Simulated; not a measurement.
# Ta2O7SrLi2, PBE: a self-consistent calculation at fixed positions

Program: an electronic-structure code (development build), plane waves with its own PAW datasets. The cell is a slab in vacuum. It was generated, and needn't be a real material.

## Input

Lengths are in Å, energies in eV and positions fractional. Keys for the starting density, mixing and convergence are left out.

```yaml
crystal:
  lattice:
    - [13.102606, 0.0, 0.0]
    - [0.823272, -3.834338, 0.0]
    - [0.0, 0.0, 10.328664]
  atoms:
    - { symbol: Ta, position: [0.032367, 0.47332, 0.224746] }
    - { symbol: Ta, position: [0.614759, 0.664998, 0.180743] }
    - { symbol: O, position: [0.338836, 0.325947, 0.086518] }
    - { symbol: O, position: [0.50829, 0.711738, 0.053132] }
    - { symbol: O, position: [0.721535, 0.694004, 0.070586] }
    - { symbol: O, position: [0.611062, 0.229892, 0.229318] }
    - { symbol: O, position: [0.134705, 0.422068, 0.082552] }
    - { symbol: O, position: [0.02185, 0.999518, 0.204813] }
    - { symbol: Sr, position: [0.840527, 0.094461, 0.22533] }
    - { symbol: O, position: [0.906746, 0.590243, 0.078095] }
    - { symbol: Li, position: [0.375074, 0.793864, 0.133776] }
    - { symbol: Li, position: [0.47098, 0.26369, 0.009228] }
kpoints:
  mp_grid: { grid: [2, 5, 1], shift: [0.5, 0.0, 0.0] }
magnetization:
  spin_polarized: false
scf:
  occupations: { method: fermi_dirac }
  lower_state_search: "off"
hamiltonian:
  pseudopotentials: { kind: paw }
  xc: pbe
basis:
  ecutwfc: 420
```

## Result

- Free energy: -27790.0732 eV per cell, -2315.8394 eV per atom (its zero depends on the PAW datasets)
- Energy extrapolated to zero smearing: -27789.9789 eV per cell
- Valence electrons: 84
- k-points at the start of the run: 5
- Spin: not polarised

Electrons near each atom are the smooth valence density's integral over a sphere (radii in Å: Ta 1.40, O 0.95, Sr 1.40, Li 1.40). The spheres may overlap, only waves up to 11 Å⁻¹ are summed, and the values aren't ionic charges.

| Atom | Electrons |
|---|---|
| Ta 1 | 11.46 |
| Ta 2 | 12.17 |
| O 3 | 5.42 |
| O 4 | 5.68 |
| O 5 | 5.62 |
| O 6 | 5.79 |
| O 7 | 5.40 |
| O 8 | 5.78 |
| Sr 9 | 8.13 |
| O 10 | 5.44 |
| Li 11 | 3.15 |
| Li 12 | 3.20 |

Long-wave Fourier components of the smooth valence density, as its integral over the cell times exp(-iG·r), in electrons:

| h k l | d, Å | Re | Im |
|---|---|---|---|
| 1 0 0 | 12.811 | 3.27 | 13.8 |
| 0 0 1 | 10.329 | 42.3 | -58.5 |
| 1 0 1 | 8.041 | 7.25 | -4.91 |
| 1 0 -1 | 8.041 | -17.8 | 10.2 |
| 2 0 0 | 6.405 | 15.9 | -8.94 |
| 2 0 1 | 5.444 | -4.87 | -13.1 |
| 2 0 -1 | 5.444 | 14.8 | 11.8 |
| 0 0 2 | 5.164 | -13.9 | -42.1 |
| 1 0 2 | 4.790 | -8.37 | -8.43 |
| 1 0 -2 | 4.790 | -16.2 | -11.2 |
| 3 0 0 | 4.270 | 10.6 | 1.05 |
| 2 0 2 | 4.020 | -11.5 | 6.23 |
| 2 0 -2 | 4.020 | -4.28 | 14.6 |
| 3 0 1 | 3.946 | 3.26 | -14.4 |

This state isn't known to be the ground state.
